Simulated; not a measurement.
# Pd2Tl4, a composed functional +U: a self-consistent calculation at fixed positions

Program: an electronic-structure code (development build), plane waves with its own PAW datasets. The cell is a known structure type with other elements put in, at an estimated volume. It was generated, and needn't be a real material.

## Input

Lengths are in Å, energies in eV and positions fractional. Keys for the starting density, mixing and convergence are left out.

```yaml
crystal:
  lattice:
    - [0.0, 0.0, 5.51129857]
    - [3.57250258, -3.57250258, 2.75564928]
    - [3.57250258, 3.57250258, -2.75564928]
  atoms:
    - { symbol: Pd, position: [0.25, 0.0, 0.0] }
    - { symbol: Pd, position: [0.75, 0.0, 0.0] }
    - { symbol: Tl, position: [0.66, 0.5, 0.82] }
    - { symbol: Tl, position: [0.16, 0.18, 0.5] }
    - { symbol: Tl, position: [0.34, 0.5, 0.18] }
    - { symbol: Tl, position: [0.84, 0.82, 0.5] }
kpoints:
  mp_grid: { grid: [4, 4, 4], shift: [0.0, 0.5, 0.5] }
magnetization:
  spin_polarized: false
scf:
  occupations: { method: fermi_dirac }
  lower_state_search: "off"
hamiltonian:
  pseudopotentials: { kind: paw }
  xc: { exchange: { slater: 0.85, rpw86: 0.15 }, correlation: pbe }
  hubbard:
    projectors: all-electron-ortho-atomic
    sites: [{ species: Pd, l: d, u: 1.62, j: 0.41 }]
basis:
  ecutwfc: 420
```

## Result

- Free energy: -58142.1030 eV per cell, -9690.3505 eV per atom (its zero depends on the PAW datasets)
- Energy extrapolated to zero smearing: -58142.0731 eV per cell
- Valence electrons: 88
- k-points at the start of the run: 11
- Spin: not polarised

Electrons near each atom are the smooth valence density's integral over a sphere (radii in Å: Pd 1.40, Tl 1.40). The spheres may overlap, only waves up to 11 Å⁻¹ are summed, and the values aren't ionic charges.

| Atom | Electrons |
|---|---|
| Pd 1 | 17.20 |
| Pd 2 | 17.20 |
| Tl 3 | 11.22 |
| Tl 4 | 11.22 |
| Tl 5 | 11.22 |
| Tl 6 | 11.22 |

Eigenvalues of the Hubbard occupation matrices (for one spin):

- Pd 1 4d: 0.92 0.93 0.95 0.95 0.95
- Pd 2 4d: 0.92 0.93 0.95 0.95 0.95

Long-wave Fourier components of the smooth valence density, as its integral over the cell times exp(-iG·r), in electrons:

| h k l | d, Å | Re | Im |
|---|---|---|---|
| 0 1 0 | 5.052 | 19.0 | 0.00 |
| 0 0 1 | 5.052 | 19.0 | 0.00 |
| 0 1 1 | 3.572 | 12.5 | 0.00 |
| 0 1 -1 | 3.572 | 12.5 | 0.00 |
| 1 1 1 | 2.764 | 19.1 | 0.00 |
| 1 2 0 | 2.764 | -19.1 | 0.00 |
| 1 2 -1 | 2.764 | 19.1 | 0.00 |
| 1 -1 0 | 2.764 | 19.1 | 0.00 |
| 1 -1 -1 | 2.764 | -19.1 | 0.00 |
| 1 0 1 | 2.764 | -19.1 | 0.00 |
| 1 0 -2 | 2.764 | 19.1 | 0.00 |
| 1 1 -2 | 2.764 | -19.1 | 0.00 |
| 2 1 -1 | 2.756 | 3.31 | 0.00 |
| 0 2 0 | 2.526 | 23.7 | 0.00 |

This state isn't known to be the ground state.
